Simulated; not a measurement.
# PtCs2Cl6, a composed functional: a self-consistent calculation at fixed positions

Program: an electronic-structure code (development build), plane waves with its own PAW datasets. The cell is a known structure type with other elements put in, at an estimated volume. It was generated, and needn't be a real material.

## Input

Lengths are in Å, energies in eV and positions fractional. Keys for the starting density, mixing and convergence are left out.

```yaml
crystal:
  lattice:
    - [7.163292, 0.0, 0.0]
    - [-3.581646, 6.203596, 0.0]
    - [0.0, 0.0, 5.747526]
  atoms:
    - { symbol: Pt, position: [0.0, 0.0, 0.5] }
    - { symbol: Cs, position: [0.6667, 0.3333, 0.19957] }
    - { symbol: Cs, position: [0.3333, 0.6667, 0.80043] }
    - { symbol: Cl, position: [0.1497, 0.2995, 0.2862] }
    - { symbol: Cl, position: [0.7005, 0.8502, 0.2862] }
    - { symbol: Cl, position: [0.1498, 0.8503, 0.2862] }
    - { symbol: Cl, position: [0.2995, 0.1497, 0.7138] }
    - { symbol: Cl, position: [0.8502, 0.7005, 0.7138] }
    - { symbol: Cl, position: [0.8503, 0.1498, 0.7138] }
kpoints:
  mp_grid: { grid: [2, 2, 2], shift: [0, 0, 0] }
magnetization:
  spin_polarized: false
scf:
  occupations: { method: fermi_dirac }
hamiltonian:
  pseudopotentials: { kind: paw }
  xc: { preset: r2scan0, exx: 0.387 }
basis:
  ecutwfc: 500
```

## Result

The hybrid ran on the mesh above. Its free energy and density were then corrected to a 3×3×3 mesh, by adding the change that an r2SCAN run showed between the two meshes.

- Free energy: -30416.5264 eV per cell, -3379.6140 eV per atom (its zero depends on the PAW datasets)
- Valence electrons: 78
- k-points at the start of the run: 6
- Spin: not polarised

Electrons near each atom are the smooth valence density's integral over a sphere (radii in Å: Pt 1.40, Cs 1.40, Cl 1.28). The spheres may overlap, only waves up to 11 Å⁻¹ are summed, and the values aren't ionic charges.

| Atom | Electrons |
|---|---|
| Pt 1 | 17.62 |
| Cs 2 | 6.68 |
| Cs 3 | 6.68 |
| Cl 4 | 6.35 |
| Cl 5 | 6.35 |
| Cl 6 | 6.35 |
| Cl 7 | 6.35 |
| Cl 8 | 6.35 |
| Cl 9 | 6.35 |

Long-wave Fourier components of the smooth valence density, as the integral over the cell of the density times exp(-iG·r), in electrons:

| h k l | d, Å | Re | Im |
|---|---|---|---|
| 0 1 0 | 6.204 | 19.5 | 0.00 |
| 1 0 0 | 6.204 | 19.5 | 0.00 |
| 1 -1 0 | 6.204 | 19.5 | 0.00 |
| 0 0 1 | 5.747 | -19.3 | 0.00 |
| 0 1 1 | 4.216 | -18.5 | 0.00 |
| 0 1 -1 | 4.216 | -15.1 | 0.00 |
| 1 0 1 | 4.216 | -15.1 | 0.00 |
| 1 0 -1 | 4.216 | -18.5 | 0.00 |
| 1 -1 1 | 4.216 | -18.5 | 0.00 |
| 1 -1 -1 | 4.216 | -15.1 | 0.00 |
| 1 1 0 | 3.582 | 12.3 | -0.01 |
| 1 -2 0 | 3.582 | 12.3 | -0.01 |
| 2 -1 0 | 3.582 | 12.3 | 0.01 |
| 0 2 0 | 3.102 | -2.70 | 0.00 |

This state isn't known to be the ground state.
